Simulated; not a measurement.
# F6BiTi, r2SCAN +U: a self-consistent calculation at fixed positions

Program: an electronic-structure code (development build), plane waves with its own PAW datasets. The cell is a known structure type with other elements put in, at an estimated volume. It was generated, and needn't be a real material.

## Input

Lengths are in Å, energies in eV and positions fractional. Keys for the starting density, mixing and convergence are left out.

```yaml
crystal:
  lattice:
    - [5.50664434, 0.0, 0.0]
    - [-2.75332167, 4.76889752, 0.0]
    - [-2.75332167, 1.58963284, 4.85940819]
  atoms:
    - { symbol: F, position: [0.385, 0.96, 0.21] }
    - { symbol: F, position: [0.04, 0.215, 0.21] }
    - { symbol: F, position: [0.785, 0.615, 0.21] }
    - { symbol: F, position: [0.615, 0.04, 0.79] }
    - { symbol: F, position: [0.96, 0.785, 0.79] }
    - { symbol: F, position: [0.215, 0.385, 0.79] }
    - { symbol: Bi, position: [0.0, 0.0, 0.0] }
    - { symbol: Ti, position: [0.5, 0.5, 0.5] }
kpoints:
  mp_grid: { grid: [4, 4, 4], shift: [0.0, 0.0, 0.0] }
magnetization:
  spin_polarized: true
scf:
  occupations: { method: fermi_dirac, width: 0.0366 }
hamiltonian:
  pseudopotentials: { kind: paw }
  xc: r2scan
  hubbard:
    projectors: atomic
    sites: [{ species: Ti, l: d, u: 7.43, j: 0.56 }]
basis:
  ecutwfc: 500
```

## Result

- Free energy: -19771.1587 eV per cell, -2471.3948 eV per atom (its zero depends on the PAW datasets)
- Energy extrapolated to zero smearing: -19771.1532 eV per cell
- Valence electrons: 69
- k-points at the start of the run: 36 (the crystal's symmetry wasn't imposed)
- Spin: collinear
- Total spin moment of the cell: about 2.5 μB

Electrons near each atom are the smooth valence density's integral over a sphere (radii in Å: F 0.96, Bi 1.40, Ti 1.40). The spheres may overlap, only waves up to 11 Å⁻¹ are summed, and the values aren't ionic charges. The spin moments are the program's own, from other spheres that don't overlap.

| Atom | Electrons | Spin moment, μB |
|---|---|---|
| F 1 | 6.79 | 0.05 |
| F 2 | 6.79 | 0.05 |
| F 3 | 6.79 | 0.05 |
| F 4 | 6.79 | 0.05 |
| F 5 | 6.79 | 0.05 |
| F 6 | 6.79 | 0.05 |
| Bi 7 | 13.81 | 0.07 |
| Ti 8 | 10.14 | 1.65 |

Eigenvalues of the Hubbard occupation matrices (spin up; spin down):

- Ti 8 3d: 0.02 0.08 0.08 1.00 1.00; 0.02 0.02 0.02 0.08 0.08

Long-wave Fourier components of the smooth valence density, as its integral over the cell times exp(-iG·r), in electrons:

| h k l | d, Å | Re | Im |
|---|---|---|---|
| 0 0 1 | 4.859 | 11.4 | 0.00 |
| 0 1 0 | 4.532 | 7.21 | 0.00 |
| 1 0 0 | 4.532 | 7.21 | 0.00 |
| 1 -1 -1 | 4.532 | 7.21 | 0.00 |
| 0 1 1 | 3.991 | 18.8 | 0.00 |
| 1 0 -1 | 3.991 | 18.8 | 0.00 |
| 1 -1 0 | 3.991 | 18.8 | 0.00 |
| 0 1 -1 | 2.896 | 16.5 | 0.00 |
| 1 0 1 | 2.896 | 16.5 | 0.00 |
| 1 -1 -2 | 2.896 | 16.5 | 0.00 |
| 1 1 0 | 2.753 | -0.78 | 0.00 |
| 1 -2 -1 | 2.753 | -0.78 | 0.00 |
| 2 -1 -1 | 2.753 | -0.78 | 0.00 |
| 0 1 2 | 2.488 | -4.05 | 0.00 |

This state isn't known to be the ground state.
